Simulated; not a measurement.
# Er2Tl6Rh4Si4, r2SCAN: a self-consistent calculation at fixed positions

Program: an electronic-structure code (development build), plane waves with its own PAW datasets. The cell is a stack of two films. It was generated, and needn't be a real material.

## Input

Lengths are in Å, energies in eV and positions fractional. Keys for the starting density, mixing and convergence are left out.

```yaml
crystal:
  lattice:
    - [6.07934, -0.031386, -0.025441]
    - [0.024095, -4.689857, -0.050337]
    - [-0.05169, 0.133219, 12.488676]
  atoms:
    - { symbol: Er, position: [0.621847, 0.177802, 0.23766], spin: 3.0 }
    - { symbol: Er, position: [0.126541, 0.244187, 0.535252], spin: -3.0 }
    - { symbol: Tl, position: [0.113233, 0.113013, 0.236254] }
    - { symbol: Tl, position: [0.58744, 0.228598, 0.51247] }
    - { symbol: Tl, position: [0.84203, 0.709605, 0.053773] }
    - { symbol: Tl, position: [0.373245, 0.618488, 0.361625] }
    - { symbol: Tl, position: [0.37044, 0.63216, 0.073205] }
    - { symbol: Tl, position: [0.77687, 0.58693, 0.381904] }
    - { symbol: Rh, position: [0.814987, 0.119132, 0.847779], spin: 1.0 }
    - { symbol: Rh, position: [0.157968, 0.647862, 0.89062], spin: -1.0 }
    - { symbol: Rh, position: [0.559187, 0.398707, 0.747303], spin: 1.0 }
    - { symbol: Rh, position: [0.194751, 0.856689, 0.699105], spin: -1.0 }
    - { symbol: Si, position: [0.403199, 0.06698, 0.86088] }
    - { symbol: Si, position: [0.693039, 0.659763, 0.897679] }
    - { symbol: Si, position: [0.992699, 0.429298, 0.746128] }
    - { symbol: Si, position: [0.683232, 0.929286, 0.722521] }
kpoints:
  mp_grid: { grid: [3, 4, 2], shift: [0.0, 0.0, 0.0] }
magnetization:
  spin_polarized: true
scf:
  occupations: { method: fermi_dirac }
hamiltonian:
  pseudopotentials: { kind: paw }
  xc: r2scan
basis:
  ecutwfc: 500
```

## Result

- Free energy: -121162.8520 eV per cell, -7572.6783 eV per atom (its zero depends on the PAW datasets)
- Energy extrapolated to zero smearing: -121162.6446 eV per cell
- Valence electrons: 206
- k-points at the start of the run: 14
- Spin: collinear

Electrons near each atom are the smooth valence density's integral over a sphere (radii in Å: Er 1.40, Tl 1.40, Rh 1.40, Si 1.40). The spheres may overlap, only waves up to 11 Å⁻¹ are summed, and the values aren't ionic charges. The spin moments are the program's own, from other spheres that don't overlap.

| Atom | Electrons | Spin moment, μB |
|---|---|---|
| Er 1 | 19.90 | 2.78 |
| Er 2 | 19.85 | -2.83 |
| Tl 3 | 11.34 | 0.00 |
| Tl 4 | 11.49 | 0.00 |
| Tl 5 | 11.62 | 0.00 |
| Tl 6 | 11.55 | 0.00 |
| Tl 7 | 11.38 | 0.00 |
| Tl 8 | 11.62 | 0.00 |
| Rh 9 | 17.06 | 0.00 |
| Rh 10 | 16.41 | 0.00 |
| Rh 11 | 16.67 | 0.01 |
| Rh 12 | 16.22 | 0.02 |
| Si 13 | 3.48 | 0.00 |
| Si 14 | 4.05 | 0.00 |
| Si 15 | 3.77 | 0.00 |
| Si 16 | 4.38 | 0.00 |

Long-wave Fourier components of the smooth valence density, as its integral over the cell times exp(-iG·r), in electrons:

| h k l | d, Å | Re | Im |
|---|---|---|---|
| 0 0 1 | 12.486 | -3.33 | 13.1 |
| 0 0 2 | 6.243 | -22.2 | 15.4 |
| 1 0 0 | 6.079 | -5.08 | -1.37 |
| 1 0 -1 | 5.483 | -6.81 | -3.96 |
| 1 0 1 | 5.448 | 15.5 | 23.6 |
| 0 1 0 | 4.689 | -7.19 | -16.2 |
| 0 1 -1 | 4.421 | 3.56 | 31.7 |
| 1 0 -2 | 4.373 | 32.1 | -12.1 |
| 0 1 1 | 4.359 | -5.85 | 32.9 |
| 1 0 2 | 4.338 | 2.15 | -9.24 |
| 0 0 3 | 4.162 | -17.4 | 3.15 |
| 0 1 -2 | 3.788 | -9.64 | 24.7 |
| 1 1 0 | 3.731 | 35.9 | 14.4 |
| 0 1 2 | 3.711 | -25.5 | -1.39 |

This state isn't known to be the ground state. An open f shell has many self-consistent states, and a run often ends in a higher one.
